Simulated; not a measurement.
# CoFe, PBE: a self-consistent calculation at fixed positions

Program: an electronic-structure code (development build), plane waves with its own PAW datasets. The cell is a known structure type with other elements put in, at an estimated volume. It was generated, and needn't be a real material.

## Input

Lengths are in Å, energies in eV and positions fractional. Keys for the starting density, mixing and convergence are left out.

```yaml
crystal:
  lattice:
    - [2.82719006, 0.0, 0.0]
    - [0.0, 2.82719006, 0.0]
    - [0.0, 0.0, 2.82719006]
  atoms:
    - { symbol: Co, position: [0.0, 0.0, 0.0], spin: 2.11, spin_axis: [0.0, 0.0, 1.0] }
    - { symbol: Fe, position: [0.5, 0.5, 0.5], spin: 2.81, spin_axis: [1.0, 0.0, 0.0] }
kpoints:
  mp_grid: { grid: [6, 6, 6], shift: [0.5, 0.5, 0.5] }
magnetization:
  noncollinear: true
  spin_orbit: false
scf:
  occupations: { method: fermi_dirac }
hamiltonian:
  pseudopotentials: { kind: paw }
  xc: pbe
basis:
  ecutwfc: 420
```

## Result

The moments were held by a constraint that the input above leaves out: spin_locking {"lock_directions": true}.

- Free energy: -9606.1688 eV per cell, -4803.0844 eV per atom (its zero depends on the PAW datasets)
- Energy extrapolated to zero smearing: -9606.0978 eV per cell
- Valence electrons: 33
- k-points at the start of the run: 10
- Spin: spinor wavefunctions
- Total spin moment of the cell: about (2.5, 0.0, 1.2) μB

Electrons near each atom are the smooth valence density's integral over a sphere (radii in Å: Co 1.39, Fe 1.40). The spheres may overlap, only waves up to 11 Å⁻¹ are summed, and the values aren't ionic charges. The spin moments are the program's own, under a smooth weight round each atom that overlaps its neighbours', so an atom can show some of a neighbour's spin and they needn't add up to the total.

| Atom | Electrons | Spin moment (x, y, z), μB |
|---|---|---|
| Co 1 | 16.93 | 0.07, 0.00, 1.22 |
| Fe 2 | 15.94 | 2.39, 0.00, 0.01 |

Long-wave Fourier components of the smooth valence density, as its integral over the cell times exp(-iG·r), in electrons:

| h k l | d, Å | Re | Im |
|---|---|---|---|
| 0 0 1 | 2.827 | 1.18 | 0.00 |
| 0 1 0 | 2.827 | 1.18 | 0.00 |
| 1 0 0 | 2.827 | 1.18 | 0.00 |
| 0 1 1 | 1.999 | 17.9 | 0.00 |
| 0 1 -1 | 1.999 | 17.9 | 0.00 |
| 1 0 1 | 1.999 | 17.9 | 0.00 |
| 1 0 -1 | 1.999 | 17.9 | 0.00 |
| 1 1 0 | 1.999 | 17.9 | 0.00 |
| 1 -1 0 | 1.999 | 17.9 | 0.00 |
| 1 1 1 | 1.632 | 1.14 | 0.00 |
| 1 1 -1 | 1.632 | 1.14 | 0.00 |
| 1 -1 1 | 1.632 | 1.14 | 0.00 |
| 1 -1 -1 | 1.632 | 1.14 | 0.00 |
| 0 0 2 | 1.414 | 11.9 | 0.00 |
